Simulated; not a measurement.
# O, BLYP: a self-consistent calculation at fixed positions

Program: an electronic-structure code (development build), plane waves with its own PAW datasets. The system is an isolated atom, molecule or cluster in a periodic box.

## Input

Lengths are in Å, energies in eV and positions fractional. Keys for the starting density, mixing and convergence are left out.

```yaml
crystal:
  lattice:
    - [9.359548, 0.0, 0.0]
    - [0.0, 9.359548, 0.0]
    - [0.0, 0.0, 9.359548]
  atoms:
    - { symbol: O, position: [0.5, 0.5, 0.5], spin: 0.75 }
kpoints:
  mp_grid: { grid: [1, 1, 1], shift: [0.0, 0.0, 0.0] }
magnetization:
  spin_polarized: true
scf:
  occupations: { method: fermi_dirac }
hamiltonian:
  pseudopotentials: { kind: paw }
  xc: blyp
basis:
  ecutwfc: 420
```

## Result

- Free energy: -563.9081 eV per cell, -563.9081 eV per atom (its zero depends on the PAW datasets)
- Valence electrons: 6
- Spin: collinear
- Total spin moment of the cell: about 2.0 μB

Electrons near each atom are the smooth valence density's integral over a sphere (radii in Å: O 0.95). The spheres may overlap, only waves up to 11 Å⁻¹ are summed, and the values aren't ionic charges. The spin moments are the program's own, from other spheres that don't overlap.

| Atom | Electrons | Spin moment, μB |
|---|---|---|
| O 1 | 5.01 | 2.00 |

Long-wave Fourier components of the smooth valence density, as its integral over the cell times exp(-iG·r), in electrons:

| h k l | d, Å | Re | Im |
|---|---|---|---|
| 0 0 1 | 9.360 | -5.78 | 0.00 |
| 0 1 0 | 9.360 | -5.76 | 0.00 |
| 1 0 0 | 9.360 | -5.74 | 0.00 |
| 0 1 1 | 6.618 | 5.56 | 0.00 |
| 0 1 -1 | 6.618 | 5.56 | 0.00 |
| 1 0 1 | 6.618 | 5.54 | 0.00 |
| 1 0 -1 | 6.618 | 5.53 | 0.00 |
| 1 1 0 | 6.618 | 5.57 | 0.00 |
| 1 -1 0 | 6.618 | 5.47 | 0.00 |
| 1 1 1 | 5.404 | -5.37 | 0.00 |
| 1 1 -1 | 5.404 | -5.37 | 0.00 |
| 1 -1 1 | 5.404 | -5.29 | 0.00 |
| 1 -1 -1 | 5.404 | -5.28 | 0.00 |
| 0 0 2 | 4.680 | 5.19 | 0.00 |

This state isn't known to be the ground state.
